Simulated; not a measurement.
# Pt3Zn, a composed functional: a self-consistent calculation at fixed positions

Program: an electronic-structure code (development build), plane waves with its own PAW datasets. The cell is strained, with displaced atoms. It was generated, and needn't be a real material.

## Input

Lengths are in Å, energies in eV and positions fractional. Keys for the starting density, mixing and convergence are left out.

```yaml
crystal:
  lattice:
    - [4.018551, 0.020789, 0.007946]
    - [0.020789, 4.035706, -0.031283]
    - [0.007946, -0.031283, 4.031573]
  atoms:
    - { symbol: Pt, position: [0.992752, 0.467279, 0.513888] }
    - { symbol: Pt, position: [0.521283, 0.997676, 0.505365] }
    - { symbol: Pt, position: [0.497661, 0.48867, 0.975921] }
    - { symbol: Zn, position: [0.015164, 0.014853, 0.019147] }
kpoints:
  mp_grid: { grid: [3, 3, 3], shift: [0, 0, 0] }
magnetization:
  spin_polarized: false
scf:
  occupations: { method: fermi_dirac, width: 0.0229 }
hamiltonian:
  pseudopotentials: { kind: paw }
  xc: { exchange: pbe, correlation: pbe, exx: { coeff: 0.226 } }
basis:
  ecutwfc: 420
```

## Result

The hybrid ran on the mesh above. Its free energy and density were then corrected to a 5×5×5 mesh, by adding the change that a PBE run showed between the two meshes.

- Free energy: -40887.2791 eV per cell, -10221.8198 eV per atom (its zero depends on the PAW datasets)
- Valence electrons: 66
- k-points at the start of the run: 14
- Spin: not polarised

Electrons near each atom are the smooth valence density's integral over a sphere (radii in Å: Pt 1.40, Zn 1.40). The spheres may overlap, only waves up to 11 Å⁻¹ are summed, and the values aren't ionic charges.

| Atom | Electrons |
|---|---|
| Pt 1 | 16.94 |
| Pt 2 | 16.88 |
| Pt 3 | 16.90 |
| Zn 4 | 11.18 |

Long-wave Fourier components of the smooth valence density, as its integral over the cell times exp(-iG·r), in electrons:

| h k l | d, Å | Re | Im |
|---|---|---|---|
| 0 1 0 | 4.035 | -3.54 | -4.43 |
| 0 0 1 | 4.031 | -3.97 | 2.49 |
| 1 0 0 | 4.018 | -3.72 | 1.29 |
| 0 1 -1 | 2.874 | -2.59 | 3.56 |
| 1 1 0 | 2.862 | -1.96 | -2.01 |
| 1 0 1 | 2.852 | -2.33 | -4.77 |
| 1 0 -1 | 2.840 | -1.99 | -0.78 |
| 1 -1 0 | 2.833 | -1.88 | 2.57 |
| 0 1 1 | 2.830 | -2.10 | -2.60 |
| 1 1 -1 | 2.343 | 31.1 | 0.98 |
| 1 -1 1 | 2.333 | 31.0 | -3.56 |
| 1 1 1 | 2.325 | 30.5 | -0.21 |
| 1 -1 -1 | 2.303 | 30.7 | -2.28 |
| 0 2 0 | 2.018 | 25.2 | 2.48 |

This state isn't known to be the ground state.
